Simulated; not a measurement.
# Tb2Sb2, PBE: a self-consistent calculation at fixed positions

Program: an electronic-structure code (development build), plane waves with its own PAW datasets. The cell is strained, with displaced atoms. It was generated, and needn't be a real material.

## Input

Lengths are in Å, energies in eV and positions fractional. Keys for the starting density, mixing and convergence are left out.

```yaml
crystal:
  lattice:
    - [-2.777787, -0.040609, 3.075339]
    - [3.082522, -0.044469, 3.380074]
    - [-0.00386, 6.142801, -0.085078]
  atoms:
    - { symbol: Tb, position: [0.978019, 0.007689, 0.997025], spin: 6.0 }
    - { symbol: Tb, position: [0.480242, 0.496608, 0.492796], spin: -6.0 }
    - { symbol: Sb, position: [0.006162, 0.01946, 0.48085] }
    - { symbol: Sb, position: [0.484207, 0.520884, 0.001103] }
kpoints:
  mp_grid: { grid: [5, 4, 3], shift: [0.0, 0.0, 0.5] }
magnetization:
  spin_polarized: true
scf:
  occupations: { method: fermi_dirac }
hamiltonian:
  pseudopotentials: { kind: paw }
  xc: pbe
basis:
  ecutwfc: 420
```

## Result

- Free energy: -32860.5569 eV per cell, -8215.1392 eV per atom (its zero depends on the PAW datasets)
- Energy extrapolated to zero smearing: -32860.4050 eV per cell
- Valence electrons: 68
- k-points at the start of the run: 31
- Spin: collinear
- Total spin moment of the cell: about 0.0 μB

Electrons near each atom are the smooth valence density's integral over a sphere (radii in Å: Tb 1.40, Sb 1.40). The spheres may overlap, only waves up to 11 Å⁻¹ are summed, and the values aren't ionic charges. The spin moments are the program's own, from other spheres that don't overlap.

| Atom | Electrons | Spin moment, μB |
|---|---|---|
| Tb 1 | 16.76 | 5.83 |
| Tb 2 | 16.76 | -5.83 |
| Sb 3 | 13.35 | 0.01 |
| Sb 4 | 13.34 | -0.01 |

Long-wave Fourier components of the smooth valence density, as its integral over the cell times exp(-iG·r), in electrons:

| h k l | d, Å | Re | Im |
|---|---|---|---|
| 0 0 1 | 6.141 | 0.10 | -2.10 |
| 0 1 0 | 4.553 | 0.00 | -0.93 |
| 1 0 0 | 4.124 | 0.02 | -1.35 |
| 0 1 -1 | 3.690 | 5.93 | 2.62 |
| 0 1 1 | 3.625 | 5.62 | 1.93 |
| 1 0 -1 | 3.452 | 5.53 | 3.05 |
| 1 0 1 | 3.396 | 5.20 | 2.38 |
| 1 1 0 | 3.215 | 42.9 | 1.02 |
| 0 0 2 | 3.071 | 41.2 | 3.54 |
| 1 -1 0 | 2.920 | 39.2 | 5.93 |
| 1 1 -1 | 2.880 | 0.37 | 1.87 |
| 1 1 1 | 2.817 | 0.14 | -0.89 |
| 1 -1 -1 | 2.638 | -0.35 | 3.28 |
| 1 -1 1 | 2.636 | -0.14 | 0.71 |

This state isn't known to be the ground state. An open f shell has many self-consistent states, and a run often ends in a higher one.
